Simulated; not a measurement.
# Al2O2Cl2, a composed functional: a self-consistent calculation at fixed positions

Program: an electronic-structure code (development build), plane waves with its own PAW datasets. The cell matches entry 9009194 of the Crystallography Open Database, at 0.987 times its volume per atom.

## Input

Lengths are in Å, energies in eV and positions fractional. Keys for the starting density, mixing and convergence are left out.

```yaml
crystal:
  lattice:
    - [3.604631, 0.0, 0.0]
    - [0.0, 3.594673, 0.0]
    - [0.0, 0.0, 7.637436]
  atoms:
    - { symbol: Al, position: [0.0, 0.5, 0.07] }
    - { symbol: Al, position: [0.5, 0.0, 0.93] }
    - { symbol: O, position: [0.0, 0.0, 0.94] }
    - { symbol: O, position: [0.5, 0.5, 0.06] }
    - { symbol: Cl, position: [0.0, 0.0, 0.3] }
    - { symbol: Cl, position: [0.5, 0.5, 0.7] }
kpoints:
  mp_grid: { grid: [5, 5, 3], shift: [0.0, 0.0, 0.5] }
magnetization:
  spin_polarized: false
scf:
  occupations: { method: fermi_dirac }
  lower_state_search: "off"
hamiltonian:
  pseudopotentials: { kind: paw }
  xc:
    exchange: { pbe: { weight: 1.0, kappa: 1.157, mu: 0.1567 } }
    correlation: { pbe: { weight: 1.0, beta: 0.0446 } }
basis:
  ecutwfc: 420
```

## Result

- Free energy: -4338.7280 eV per cell, -723.1213 eV per atom (its zero depends on the PAW datasets)
- Energy extrapolated to zero smearing: -4338.7280 eV per cell
- Valence electrons: 32
- k-points at the start of the run: 18
- Spin: not polarised

Electrons near each atom are the smooth valence density's integral over a sphere (radii in Å: Al 1.40, O 0.95, Cl 1.28). The spheres may overlap, only waves up to 11 Å⁻¹ are summed, and the values aren't ionic charges.

| Atom | Electrons |
|---|---|
| Al 1 | 3.25 |
| Al 2 | 3.25 |
| O 3 | 5.88 |
| O 4 | 5.88 |
| Cl 5 | 6.22 |
| Cl 6 | 6.22 |

Long-wave Fourier components of the smooth valence density, as its integral over the cell times exp(-iG·r), in electrons:

| h k l | d, Å | Re | Im |
|---|---|---|---|
| 0 0 1 | 7.637 | 10.7 | 0.00 |
| 0 0 2 | 3.819 | 0.94 | 0.00 |
| 1 0 1 | 3.260 | 0.00 | -4.42 |
| 1 0 -1 | 3.260 | 0.00 | 4.42 |
| 0 1 1 | 3.252 | 0.00 | -3.54 |
| 0 1 -1 | 3.252 | 0.00 | 3.54 |
| 1 0 2 | 2.621 | 0.00 | 8.38 |
| 1 0 -2 | 2.621 | 0.00 | -8.38 |
| 0 1 2 | 2.617 | 0.00 | 9.14 |
| 0 1 -2 | 2.617 | 0.00 | -9.14 |
| 0 0 3 | 2.546 | 7.67 | 0.00 |
| 1 1 0 | 2.545 | 13.2 | 0.00 |
| 1 -1 0 | 2.545 | 13.2 | 0.00 |
| 1 1 1 | 2.415 | 5.67 | 0.00 |

This state isn't known to be the ground state.
